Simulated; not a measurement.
# CsO10Ba2Nb3, r2SCAN: a self-consistent calculation at fixed positions

Program: an electronic-structure code (development build), plane waves with its own PAW datasets. The cell is strained, with displaced atoms. It was generated, and needn't be a real material.

## Input

Lengths are in Å, energies in eV and positions fractional. Keys for the starting density, mixing and convergence are left out.

```yaml
crystal:
  lattice:
    - [4.075109, 0.04884, -0.032901]
    - [0.04884, 4.083085, 0.020323]
    - [-0.128896, 0.079619, 15.442301]
  atoms:
    - { symbol: Cs, position: [0.489581, 0.50236, 0.502217] }
    - { symbol: O, position: [0.003056, 0.992202, 0.401484] }
    - { symbol: O, position: [0.008199, 0.016085, 0.595407] }
    - { symbol: O, position: [0.019076, 0.500619, 0.27667] }
    - { symbol: O, position: [0.479709, 0.99171, 0.2637] }
    - { symbol: O, position: [0.9825, 0.523175, 0.730843] }
    - { symbol: O, position: [0.518488, 0.015589, 0.734094] }
    - { symbol: Ba, position: [0.492899, 0.553607, 0.143411] }
    - { symbol: Ba, position: [0.485595, 0.5209, 0.852606] }
    - { symbol: Nb, position: [0.994903, 0.003273, 0.28649] }
    - { symbol: Nb, position: [0.002577, 0.958838, 0.71098] }
    - { symbol: O, position: [0.025813, 0.031753, 0.129445] }
    - { symbol: O, position: [0.998287, 0.991561, 0.871998] }
    - { symbol: O, position: [0.011426, 0.459957, 0.993384] }
    - { symbol: O, position: [0.511223, 0.990308, 0.996868] }
    - { symbol: Nb, position: [0.990794, 0.007921, 0.997793] }
kpoints:
  mp_grid: { grid: [5, 5, 2], shift: [0.5, 0.5, 0.5] }
magnetization:
  spin_polarized: false
scf:
  occupations: { method: methfessel_paxton, width: 0.0544 }
  lower_state_search: "off"
hamiltonian:
  pseudopotentials: { kind: paw }
  xc: r2scan
basis:
  ecutwfc: 500
```

## Result

- Free energy: -37013.1608 eV per cell, -2313.3225 eV per atom (its zero depends on the PAW datasets)
- Energy extrapolated to zero smearing: -37013.1608 eV per cell
- Valence electrons: 128
- k-points at the start of the run: 25
- Spin: not polarised

Electrons near each atom are the smooth valence density's integral over a sphere (radii in Å: Cs 1.40, O 0.95, Ba 1.40, Nb 1.40). The spheres may overlap, only waves up to 11 Å⁻¹ are summed, and the values aren't ionic charges.

| Atom | Electrons |
|---|---|
| Cs 1 | 6.68 |
| O 2 | 5.72 |
| O 3 | 5.70 |
| O 4 | 5.73 |
| O 5 | 5.75 |
| O 6 | 5.81 |
| O 7 | 5.74 |
| Ba 8 | 7.40 |
| Ba 9 | 7.40 |
| Nb 10 | 11.89 |
| Nb 11 | 12.10 |
| O 12 | 5.70 |
| O 13 | 5.74 |
| O 14 | 5.80 |
| O 15 | 5.77 |
| Nb 16 | 11.98 |

Long-wave Fourier components of the smooth valence density, as the integral over the cell of the density times exp(-iG·r), in electrons:

| h k l | d, Å | Re | Im |
|---|---|---|---|
| 0 0 1 | 15.440 | 17.2 | 0.62 |
| 0 0 2 | 7.720 | -13.2 | 0.87 |
| 0 0 3 | 5.147 | 17.7 | 1.49 |
| 0 1 0 | 4.082 | 31.4 | 2.64 |
| 1 0 0 | 4.074 | 31.2 | -1.67 |
| 0 1 1 | 3.957 | 0.44 | -1.51 |
| 1 0 -1 | 3.955 | 3.25 | 0.11 |
| 0 1 -1 | 3.936 | 4.22 | -0.23 |
| 1 0 1 | 3.923 | -1.64 | 0.17 |
| 0 0 4 | 3.860 | 23.7 | 0.64 |
| 1 0 -2 | 3.628 | -4.16 | -0.87 |
| 0 1 2 | 3.624 | -4.76 | -4.64 |
| 0 1 -2 | 3.593 | -4.80 | -3.45 |
| 1 0 2 | 3.579 | -4.96 | 1.38 |

This state isn't known to be the ground state.
